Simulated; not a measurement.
# CsCO3H4, PBE: a self-consistent calculation at fixed positions

Program: an electronic-structure code (development build), plane waves with its own PAW datasets. The system is an isolated atom, molecule or cluster in a periodic box.

## Input

Lengths are in Å, energies in eV and positions fractional. Keys for the starting density, mixing and convergence are left out.

```yaml
crystal:
  lattice:
    - [15.378478, 0.0, 0.0]
    - [0.0, 15.378478, 0.0]
    - [0.0, 0.0, 15.378478]
  atoms:
    - { symbol: Cs, position: [0.5, 0.5, 0.5] }
    - { symbol: C, position: [0.684457952, 0.5, 0.575778428] }
    - { symbol: O, position: [0.753628286, 0.5, 0.604194764] }
    - { symbol: O, position: [0.404613548, 0.665214181, 0.578372716] }
    - { symbol: H, position: [0.396697871, 0.678924536, 0.639428792] }
    - { symbol: H, position: [0.377523022, 0.712136349, 0.546078915] }
    - { symbol: O, position: [0.404613548, 0.334785819, 0.578372716] }
    - { symbol: H, position: [0.396697871, 0.321075464, 0.639428792] }
    - { symbol: H, position: [0.377523022, 0.287863651, 0.546078915] }
kpoints:
  mp_grid: { grid: [1, 1, 1], shift: [0.0, 0.0, 0.0] }
magnetization:
  spin_polarized: true
scf:
  occupations: { method: fermi_dirac }
hamiltonian:
  pseudopotentials: { kind: paw }
  xc: pbe
basis:
  ecutwfc: 420
```

## Result

- Free energy: -7685.9398 eV per cell, -853.9933 eV per atom (its zero depends on the PAW datasets)
- Energy extrapolated to zero smearing: -7685.8241 eV per cell
- Valence electrons: 35
- k-points at the start of the run: 1
- Spin: collinear
- Total spin moment of the cell: about -0.4 μB

Electrons near each atom are the smooth valence density's integral over a sphere (radii in Å: Cs 1.40, C 1.06, O 0.95, H 0.66). The spheres may overlap, only waves up to 11 Å⁻¹ are summed, and the values aren't ionic charges. The spin moments are the program's own, from other spheres that don't overlap.

| Atom | Electrons | Spin moment, μB |
|---|---|---|
| Cs 1 | 6.68 | -0.01 |
| C 2 | 4.71 | -0.04 |
| O 3 | 5.97 | -0.04 |
| O 4 | 5.96 | 0.00 |
| H 5 | 1.04 | 0.00 |
| H 6 | 1.04 | 0.00 |
| O 7 | 5.96 | 0.00 |
| H 8 | 1.04 | 0.00 |
| H 9 | 1.04 | 0.00 |

Long-wave Fourier components of the smooth valence density, as its integral over the cell times exp(-iG·r), in electrons:

| h k l | d, Å | Re | Im |
|---|---|---|---|
| 0 0 1 | 15.379 | -30.3 | 13.2 |
| 0 1 0 | 15.379 | -25.7 | 0.00 |
| 1 0 0 | 15.379 | -22.6 | 0.41 |
| 0 1 1 | 10.874 | 22.4 | -9.03 |
| 0 1 -1 | 10.874 | 22.4 | 9.03 |
| 1 0 1 | 10.874 | 19.2 | -6.79 |
| 1 0 -1 | 10.874 | 21.0 | 6.78 |
| 1 1 0 | 10.874 | 15.3 | -5.22 |
| 1 -1 0 | 10.874 | 15.3 | -5.22 |
| 1 1 1 | 8.879 | -10.8 | 7.63 |
| 1 1 -1 | 8.879 | -17.0 | 0.57 |
| 1 -1 1 | 8.879 | -10.8 | 7.63 |
| 1 -1 -1 | 8.879 | -17.0 | 0.57 |
| 0 0 2 | 7.689 | 18.6 | -21.0 |

This state isn't known to be the ground state.
